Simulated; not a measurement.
# In3Ho, BLYP: a self-consistent calculation at fixed positions

Program: an electronic-structure code (development build), plane waves with its own PAW datasets. The cell matches entry 1523780 of the Crystallography Open Database, at 1.026 times its volume per atom.

## Input

Lengths are in Å, energies in eV and positions fractional. Keys for the starting density, mixing and convergence are left out.

```yaml
crystal:
  lattice:
    - [4.61275252, 0.0, 0.0]
    - [0.0, 4.61275252, 0.0]
    - [0.0, 0.0, 4.61275252]
  atoms:
    - { symbol: In, position: [0.0, 0.5, 0.5] }
    - { symbol: In, position: [0.5, 0.0, 0.5] }
    - { symbol: In, position: [0.5, 0.5, 0.0] }
    - { symbol: Ho, position: [0.0, 0.0, 0.0] }
kpoints:
  mp_grid: { grid: [4, 4, 4], shift: [0.0, 0.0, 0.0] }
magnetization:
  spin_polarized: false
scf:
  occupations: { method: fermi_dirac }
  lower_state_search: "off"
hamiltonian:
  pseudopotentials: { kind: paw }
  xc: blyp
basis:
  ecutwfc: 420
```

## Result

- Free energy: -28182.0333 eV per cell, -7045.5083 eV per atom (its zero depends on the PAW datasets)
- Energy extrapolated to zero smearing: -28181.6825 eV per cell
- Valence electrons: 60
- k-points at the start of the run: 10
- Spin: not polarised

Electrons near each atom are the smooth valence density's integral over a sphere (radii in Å: In 1.40, Ho 1.40). The spheres may overlap, only waves up to 11 Å⁻¹ are summed, and the values aren't ionic charges.

| Atom | Electrons |
|---|---|
| In 1 | 11.53 |
| In 2 | 11.53 |
| In 3 | 11.53 |
| Ho 4 | 19.00 |

Long-wave Fourier components of the smooth valence density, as its integral over the cell times exp(-iG·r), in electrons:

| h k l | d, Å | Re | Im |
|---|---|---|---|
| 0 0 1 | 4.613 | 6.93 | 0.00 |
| 0 1 0 | 4.613 | 6.93 | 0.00 |
| 1 0 0 | 4.613 | 6.93 | 0.00 |
| 0 1 1 | 3.262 | 6.15 | 0.00 |
| 0 1 -1 | 3.262 | 6.15 | 0.00 |
| 1 0 1 | 3.262 | 6.15 | 0.00 |
| 1 0 -1 | 3.262 | 6.15 | 0.00 |
| 1 1 0 | 3.262 | 6.15 | 0.00 |
| 1 -1 0 | 3.262 | 6.15 | 0.00 |
| 1 1 1 | 2.663 | 32.6 | 0.00 |
| 1 1 -1 | 2.663 | 32.6 | 0.00 |
| 1 -1 1 | 2.663 | 32.6 | 0.00 |
| 1 -1 -1 | 2.663 | 32.6 | 0.00 |
| 0 0 2 | 2.306 | 28.1 | 0.00 |

This state isn't known to be the ground state.
